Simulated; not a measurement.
# La2O2Te, PBE: a self-consistent calculation at fixed positions

Program: an electronic-structure code (development build), plane waves with its own PAW datasets. The cell matches entry 1534209 of the Crystallography Open Database, at 0.980 times its volume per atom.

## Input

Lengths are in Å, energies in eV and positions fractional. Keys for the starting density, mixing and convergence are left out.

```yaml
crystal:
  lattice:
    - [0.0, 4.084847, 0.0]
    - [4.084847, 0.0, 0.0]
    - [2.042424, 2.042424, -6.495235]
  atoms:
    - { symbol: La, position: [0.346, 0.346, 0.308] }
    - { symbol: La, position: [0.654, 0.654, 0.692] }
    - { symbol: O, position: [0.75, 0.25, 0.5] }
    - { symbol: O, position: [0.25, 0.75, 0.5] }
    - { symbol: Te, position: [0.0, 0.0, 0.0] }
kpoints:
  mp_grid: { grid: [5, 5, 3], shift: [0.5, 0.5, 0.5] }
magnetization:
  spin_polarized: false
scf:
  occupations: { method: gaussian, width: 0.0269 }
  lower_state_search: "off"
hamiltonian:
  pseudopotentials: { kind: paw }
  xc: pbe
basis:
  ecutwfc: 420
```

## Result

- Free energy: -20625.0145 eV per cell, -4125.0029 eV per atom (its zero depends on the PAW datasets)
- Energy extrapolated to zero smearing: -20625.0145 eV per cell
- Valence electrons: 50
- k-points at the start of the run: 24
- Spin: not polarised

Electrons near each atom are the smooth valence density's integral over a sphere (radii in Å: La 1.40, O 0.95, Te 1.40). The spheres may overlap, only waves up to 11 Å⁻¹ are summed, and the values aren't ionic charges.

| Atom | Electrons |
|---|---|
| La 1 | 8.26 |
| La 2 | 8.26 |
| O 3 | 5.69 |
| O 4 | 5.69 |
| Te 5 | 14.22 |

Long-wave Fourier components of the smooth valence density, as its integral over the cell times exp(-iG·r), in electrons:

| h k l | d, Å | Re | Im |
|---|---|---|---|
| 0 0 1 | 6.495 | -3.47 | 0.00 |
| 0 1 1 | 3.897 | 4.98 | 0.00 |
| 1 0 1 | 3.897 | 4.98 | 0.00 |
| 0 1 0 | 3.897 | 4.98 | 0.00 |
| 1 0 0 | 3.897 | 4.98 | 0.00 |
| 0 0 2 | 3.248 | 12.8 | 0.00 |
| 0 1 2 | 2.971 | 17.1 | 0.00 |
| 0 1 -1 | 2.971 | 17.1 | 0.00 |
| 1 0 2 | 2.971 | 17.1 | 0.00 |
| 1 0 -1 | 2.971 | 17.1 | 0.00 |
| 1 1 1 | 2.888 | 7.72 | 0.00 |
| 1 -1 0 | 2.888 | 7.72 | 0.00 |
| 1 1 0 | 2.639 | 14.3 | 0.00 |
| 1 1 2 | 2.639 | 14.3 | 0.00 |

This state isn't known to be the ground state.
